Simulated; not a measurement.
# Te6Cr2Ge2, r2SCAN: a self-consistent calculation at fixed positions

Program: an electronic-structure code (development build), plane waves with its own PAW datasets. The cell is a slab in vacuum. It was generated, and needn't be a real material.

## Input

Lengths are in Å, energies in eV and positions fractional. Keys for the starting density, mixing and convergence are left out.

```yaml
crystal:
  lattice:
    - [7.023636, 0.0, 0.0]
    - [3.026276, 5.978895, 0.0]
    - [0.0, 0.0, 20.6367327]
  atoms:
    - { symbol: Te, position: [0.53101, 0.789677, 0.41588974] }
    - { symbol: Te, position: [0.155634, 0.539707, 0.41247015] }
    - { symbol: Te, position: [0.797156, 0.177953, 0.41188691] }
    - { symbol: Te, position: [0.790701, 0.566154, 0.58262699] }
    - { symbol: Te, position: [0.156023, 0.832417, 0.58811309] }
    - { symbol: Te, position: [0.515203, 0.198105, 0.586149] }
    - { symbol: Cr, position: [0.82304, 0.847402, 0.49625537], spin: -0.44 }
    - { symbol: Cr, position: [0.501972, 0.526015, 0.50099333], spin: -0.44 }
    - { symbol: Ge, position: [0.163123, 0.18592, 0.55473909] }
    - { symbol: Ge, position: [0.155993, 0.170029, 0.44077379] }
kpoints:
  mp_grid: { grid: [3, 3, 1], shift: [0.0, 0.0, 0.0] }
magnetization:
  spin_polarized: true
scf:
  occupations: { method: fermi_dirac }
  lower_state_search: "off"
hamiltonian:
  pseudopotentials: { kind: paw }
  xc: r2scan
efield:
  axis: 3
  dipole_correction: true
basis:
  ecutwfc: 500
```

## Result

- Free energy: -57342.3563 eV per cell, -5734.2356 eV per atom (its zero depends on the PAW datasets)
- Valence electrons: 152
- Spin: collinear
- Total spin moment of the cell: about -6.0 μB

Electrons near each atom are the smooth valence density's integral over a sphere (radii in Å: Te 1.40, Cr 1.40, Ge 1.40). The spheres may overlap, only waves up to 11 Å⁻¹ are summed, and the values aren't ionic charges. The spin moments are the program's own, from other spheres that don't overlap.

| Atom | Electrons | Spin moment, μB |
|---|---|---|
| Te 1 | 14.13 | 0.11 |
| Te 2 | 14.13 | 0.10 |
| Te 3 | 14.13 | 0.10 |
| Te 4 | 14.11 | 0.13 |
| Te 5 | 14.14 | 0.10 |
| Te 6 | 14.12 | 0.10 |
| Cr 7 | 12.96 | -3.25 |
| Cr 8 | 13.02 | -3.15 |
| Ge 9 | 13.07 | -0.03 |
| Ge 10 | 13.04 | -0.03 |

Long-wave Fourier components of the smooth valence density, as the integral over the cell of the density times exp(-iG·r), in electrons:

| h k l | d, Å | Re | Im |
|---|---|---|---|
| 0 0 1 | 20.637 | -135 | -0.85 |
| 0 0 2 | 10.318 | 89.6 | 1.29 |
| 0 0 3 | 6.879 | -33.2 | -1.14 |
| 1 0 0 | 6.267 | 2.15 | -2.11 |
| 1 0 1 | 5.996 | -0.65 | 0.50 |
| 1 0 -1 | 5.996 | -2.88 | 2.87 |
| 0 1 0 | 5.979 | 0.46 | -1.34 |
| 1 1 0 | 5.839 | -1.65 | -6.11 |
| 0 1 1 | 5.743 | -0.61 | 2.03 |
| 0 1 -1 | 5.743 | -0.19 | 0.17 |
| 1 1 1 | 5.618 | 1.10 | 5.42 |
| 1 1 -1 | 5.618 | 2.61 | 6.46 |
| 1 0 2 | 5.356 | -1.07 | 1.50 |
| 1 0 -2 | 5.356 | 2.37 | -2.29 |

This state isn't known to be the ground state.
